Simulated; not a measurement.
# CaAl4, HSE06: a self-consistent calculation at fixed positions

Program: an electronic-structure code (development build), plane waves with its own PAW datasets. The cell is a crystal's, with a point defect. It was generated, and needn't be a real material.

## Input

Lengths are in Å, energies in eV and positions fractional. Keys for the starting density, mixing and convergence are left out.

```yaml
crystal:
  lattice:
    - [-0.070642, 4.031436, 4.059428]
    - [4.007546, -0.091489, 4.080275]
    - [3.934951, 3.979688, -0.018894]
  atoms:
    - { symbol: Ca, position: [0.884053, 0.866242, 0.881636] }
    - { symbol: Al, position: [0.493231, 0.495916, 0.502474] }
    - { symbol: Al, position: [0.004, 0.49004, 0.508323] }
    - { symbol: Al, position: [0.48981, 0.489729, 0.00978] }
    - { symbol: Al, position: [0.493306, 0.016258, 0.51994] }
kpoints:
  mp_grid: { grid: [2, 2, 2], shift: [0, 0, 0] }
magnetization:
  spin_polarized: false
scf:
  occupations: { method: fermi_dirac }
hamiltonian:
  pseudopotentials: { kind: paw }
  xc: hse06
basis:
  ecutwfc: 420
```

## Result

The hybrid ran on the mesh above. Its free energy and density were then corrected to a 4×4×4 mesh, by adding the change that a PBE run showed between the two meshes.

- Free energy: -3968.8922 eV per cell, -793.7784 eV per atom (its zero depends on the PAW datasets)
- Valence electrons: 22
- k-points at the start of the run: 8
- Spin: not polarised

Electrons near each atom are the smooth valence density's integral over a sphere (radii in Å: Ca 1.40, Al 1.40). The spheres may overlap, only waves up to 11 Å⁻¹ are summed, and the values aren't ionic charges.

| Atom | Electrons |
|---|---|
| Ca 1 | 8.37 |
| Al 2 | 1.94 |
| Al 3 | 1.92 |
| Al 4 | 1.93 |
| Al 5 | 1.91 |

Long-wave Fourier components of the smooth valence density, as the integral over the cell of the density times exp(-iG·r), in electrons:

| h k l | d, Å | Re | Im |
|---|---|---|---|
| 0 1 0 | 4.742 | 1.90 | 5.14 |
| 1 0 0 | 4.710 | 2.51 | 4.65 |
| 0 0 1 | 4.629 | 2.46 | 5.17 |
| 1 1 1 | 4.601 | -2.06 | 5.11 |
| 1 1 0 | 4.079 | 0.00 | 7.13 |
| 1 0 1 | 4.049 | 0.67 | 6.78 |
| 0 1 1 | 4.005 | -0.07 | 7.05 |
| 1 -1 0 | 2.899 | 5.42 | -0.63 |
| 0 1 -1 | 2.888 | 5.41 | 0.55 |
| 2 1 1 | 2.860 | -5.35 | 0.57 |
| 1 2 1 | 2.858 | -5.43 | -0.20 |
| 1 0 -1 | 2.857 | 5.40 | -0.04 |
| 1 1 2 | 2.798 | -5.27 | 0.59 |
| 1 -1 1 | 2.472 | 3.89 | 2.72 |

This state isn't known to be the ground state.
